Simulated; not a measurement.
# LiBa2OsO6, revPBE: a self-consistent calculation at fixed positions

Program: an electronic-structure code (development build), plane waves with its own PAW datasets. The cell is strained, with displaced atoms. It was generated, and needn't be a real material.

## Input

Lengths are in Å, energies in eV and positions fractional. Keys for the starting density, mixing and convergence are left out.

```yaml
crystal:
  lattice:
    - [-0.044247, 4.036076, 3.976355]
    - [4.039789, -0.062976, 3.995084]
    - [4.040974, 4.05599, -0.064161]
  atoms:
    - { symbol: Li, position: [0.493896, 0.505305, 0.49371] }
    - { symbol: Ba, position: [0.252998, 0.245599, 0.253198] }
    - { symbol: Ba, position: [0.751172, 0.742946, 0.74839] }
    - { symbol: Os, position: [0.002377, 0.997581, 0.000977] }
    - { symbol: O, position: [0.767438, 0.226967, 0.233758] }
    - { symbol: O, position: [0.239316, 0.764361, 0.229872] }
    - { symbol: O, position: [0.24017, 0.760607, 0.767542] }
    - { symbol: O, position: [0.764213, 0.238467, 0.765268] }
    - { symbol: O, position: [0.237254, 0.236473, 0.770649] }
    - { symbol: O, position: [0.760675, 0.771352, 0.235332] }
kpoints:
  mp_grid: { grid: [4, 4, 4], shift: [0.5, 0.5, 0.0] }
magnetization:
  spin_polarized: false
scf:
  occupations: { method: gaussian, width: 0.0373 }
  lower_state_search: "off"
hamiltonian:
  pseudopotentials: { kind: paw }
  xc: revpbe
basis:
  ecutwfc: 420
```

## Result

- Free energy: -26929.6139 eV per cell, -2692.9614 eV per atom (its zero depends on the PAW datasets)
- Energy extrapolated to zero smearing: -26929.6123 eV per cell
- Valence electrons: 75
- k-points at the start of the run: 32
- Spin: not polarised

Electrons near each atom are the smooth valence density's integral over a sphere (radii in Å: Li 1.40, Ba 1.40, Os 1.40, O 0.95). The spheres may overlap, only waves up to 11 Å⁻¹ are summed, and the values aren't ionic charges.

| Atom | Electrons |
|---|---|
| Li 1 | 3.09 |
| Ba 2 | 7.40 |
| Ba 3 | 7.40 |
| Os 4 | 16.03 |
| O 5 | 5.71 |
| O 6 | 5.70 |
| O 7 | 5.69 |
| O 8 | 5.68 |
| O 9 | 5.70 |
| O 10 | 5.71 |

Long-wave Fourier components of the smooth valence density, as its integral over the cell times exp(-iG·r), in electrons:

| h k l | d, Å | Re | Im |
|---|---|---|---|
| 0 0 1 | 4.712 | 13.2 | -0.15 |
| 0 1 0 | 4.710 | 12.9 | 0.25 |
| 1 0 0 | 4.681 | 12.2 | -0.30 |
| 1 1 1 | 4.613 | 13.3 | -0.17 |
| 1 0 1 | 4.077 | 13.2 | -0.33 |
| 0 1 1 | 4.062 | 13.3 | -0.96 |
| 1 1 0 | 4.017 | 13.2 | -0.10 |
| 1 -1 0 | 2.893 | 8.16 | 0.40 |
| 0 1 -1 | 2.891 | 8.24 | 0.95 |
| 1 0 -1 | 2.873 | 8.09 | -0.41 |
| 1 1 2 | 2.862 | 8.12 | -0.50 |
| 1 2 1 | 2.840 | 7.99 | 0.41 |
| 2 1 1 | 2.832 | 7.78 | 0.29 |
| 1 -1 1 | 2.473 | 5.03 | -0.49 |

This state isn't known to be the ground state.
